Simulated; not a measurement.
# Ta4O10, r2SCAN: a self-consistent calculation at fixed positions

Program: an electronic-structure code (development build), plane waves with its own PAW datasets. The cell is strained, with displaced atoms. It was generated, and needn't be a real material.

## Input

Lengths are in Å, energies in eV and positions fractional. Keys for the starting density, mixing and convergence are left out.

```yaml
crystal:
  lattice:
    - [6.23638108, 2.35805733, -0.05246957]
    - [6.24919492, -2.39181072, -0.06246211]
    - [1.37817971, -0.01462467, -5.29799802]
  atoms:
    - { symbol: Ta, position: [0.39969511, 0.87136077, 0.74453072] }
    - { symbol: Ta, position: [0.08727403, 0.62178896, 0.7674173] }
    - { symbol: Ta, position: [0.62363799, 0.09292648, 0.26551694] }
    - { symbol: Ta, position: [0.887455, 0.40222277, 0.21571987] }
    - { symbol: O, position: [0.08337936, 0.93616129, 0.7415815] }
    - { symbol: O, position: [0.92143167, 0.09566206, 0.23381414] }
    - { symbol: O, position: [0.41911027, 0.35465698, 0.02925902] }
    - { symbol: O, position: [0.67894874, 0.54906524, 0.48445414] }
    - { symbol: O, position: [0.58409529, 0.64712465, 0.96162788] }
    - { symbol: O, position: [0.33205872, 0.45560504, 0.50305458] }
    - { symbol: O, position: [0.72424671, 0.87695937, 0.6468503] }
    - { symbol: O, position: [0.13676909, 0.26870906, 0.85267469] }
    - { symbol: O, position: [0.27726689, 0.12169357, 0.36324369] }
    - { symbol: O, position: [0.87386863, 0.72872477, 0.14246039] }
kpoints:
  mp_grid: { grid: [4, 4, 4], shift: [0.0, 0.0, 0.0] }
magnetization:
  spin_polarized: false
scf:
  occupations: { method: methfessel_paxton, width: 0.0467 }
  lower_state_search: "off"
hamiltonian:
  pseudopotentials: { kind: paw }
  xc: r2scan
basis:
  ecutwfc: 500
```

## Result

- Free energy: -45473.7949 eV per cell, -3248.1282 eV per atom (its zero depends on the PAW datasets)
- Energy extrapolated to zero smearing: -45473.7949 eV per cell
- Valence electrons: 112
- k-points at the start of the run: 36
- Spin: not polarised

Electrons near each atom are the smooth valence density's integral over a sphere (radii in Å: Ta 1.40, O 0.95). The spheres may overlap, only waves up to 11 Å⁻¹ are summed, and the values aren't ionic charges.

| Atom | Electrons |
|---|---|
| Ta 1 | 13.51 |
| Ta 2 | 12.46 |
| Ta 3 | 12.57 |
| Ta 4 | 12.72 |
| O 5 | 5.86 |
| O 6 | 5.86 |
| O 7 | 6.01 |
| O 8 | 6.02 |
| O 9 | 6.38 |
| O 10 | 5.92 |
| O 11 | 5.96 |
| O 12 | 5.89 |
| O 13 | 5.84 |
| O 14 | 5.97 |

Long-wave Fourier components of the smooth valence density, as its integral over the cell times exp(-iG·r), in electrons:

| h k l | d, Å | Re | Im |
|---|---|---|---|
| 1 1 0 | 6.027 | -12.2 | -1.38 |
| 0 0 1 | 5.285 | 1.65 | 0.43 |
| 1 1 1 | 4.614 | 1.43 | -0.77 |
| 0 1 0 | 4.425 | -1.04 | 1.70 |
| 1 0 0 | 4.413 | 1.49 | 1.87 |
| 0 1 1 | 3.572 | -27.1 | 0.01 |
| 1 0 1 | 3.551 | 25.1 | 0.58 |
| 1 1 -1 | 3.542 | -2.65 | -0.86 |
| 1 0 -1 | 3.244 | -15.5 | 0.94 |
| 0 1 -1 | 3.238 | 17.4 | -0.90 |
| 1 2 0 | 3.074 | 2.89 | -0.55 |
| 2 1 0 | 3.061 | 3.52 | -0.54 |
| 2 2 0 | 3.014 | -26.1 | -2.15 |
| 2 2 1 | 2.972 | 1.47 | -0.45 |

This state isn't known to be the ground state.
